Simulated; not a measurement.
# As4Ti4, a composed functional: a self-consistent calculation at fixed positions

Program: an electronic-structure code (development build), plane waves with its own PAW datasets. The cell is a crystal's, with a point defect. It was generated, and needn't be a real material.

## Input

Lengths are in Å, energies in eV and positions fractional. Keys for the starting density, mixing and convergence are left out.

```yaml
crystal:
  lattice:
    - [1.817966, 3.136273, 0.001979]
    - [-1.787749, 3.118827, 0.019068]
    - [-0.057585, 0.040949, 12.220851]
  atoms:
    - { symbol: As, position: [0.965977, 0.022513, 0.01136] }
    - { symbol: Ti, position: [0.999984, 0.005124, 0.492344] }
    - { symbol: As, position: [0.314269, 0.386398, 0.747967] }
    - { symbol: As, position: [0.646498, 0.614042, 0.255336] }
    - { symbol: Ti, position: [0.31629, 0.326254, 0.123482] }
    - { symbol: Ti, position: [0.703721, 0.672673, 0.629378] }
    - { symbol: Ti, position: [0.341008, 0.323638, 0.377276] }
    - { symbol: As, position: [0.637729, 0.67301, 0.877971] }
kpoints:
  mp_grid: { grid: [6, 6, 2], shift: [0.5, 0.0, 0.0] }
magnetization:
  spin_polarized: false
scf:
  occupations: { method: fermi_dirac }
  lower_state_search: "off"
hamiltonian:
  pseudopotentials: { kind: paw }
  xc: { exchange: { slater: 0.53, pbe: 0.47 }, correlation: lyp }
basis:
  ecutwfc: 420
```

## Result

- Free energy: -29019.3180 eV per cell, -3627.4147 eV per atom (its zero depends on the PAW datasets)
- Energy extrapolated to zero smearing: -29019.1748 eV per cell
- Valence electrons: 108
- k-points at the start of the run: 36
- Spin: not polarised

Electrons near each atom are the smooth valence density's integral over a sphere (radii in Å: As 1.40, Ti 1.40). The spheres may overlap, only waves up to 11 Å⁻¹ are summed, and the values aren't ionic charges.

| Atom | Electrons |
|---|---|
| As 1 | 14.40 |
| Ti 2 | 11.17 |
| As 3 | 14.36 |
| As 4 | 14.38 |
| Ti 5 | 11.12 |
| Ti 6 | 11.10 |
| Ti 7 | 11.24 |
| As 8 | 14.08 |

Long-wave Fourier components of the smooth valence density, as its integral over the cell times exp(-iG·r), in electrons:

| h k l | d, Å | Re | Im |
|---|---|---|---|
| 0 0 1 | 12.220 | 4.76 | 0.73 |
| 0 0 2 | 6.110 | -2.70 | 2.59 |
| 0 0 3 | 4.073 | 3.30 | -2.33 |
| 1 0 0 | 3.137 | -8.65 | 2.72 |
| 1 1 0 | 3.127 | -3.76 | -2.39 |
| 0 1 0 | 3.111 | -13.0 | 0.62 |
| 0 0 4 | 3.055 | 5.23 | -0.63 |
| 1 0 -1 | 3.042 | 2.21 | 2.39 |
| 1 0 1 | 3.035 | -1.69 | 2.25 |
| 1 1 1 | 3.035 | 2.07 | -6.57 |
| 1 1 -1 | 3.025 | 4.19 | 1.63 |
| 0 1 1 | 3.023 | -4.96 | -1.47 |
| 0 1 -1 | 3.006 | 8.84 | 2.81 |
| 1 0 -2 | 2.796 | 27.0 | 9.03 |

This state isn't known to be the ground state.
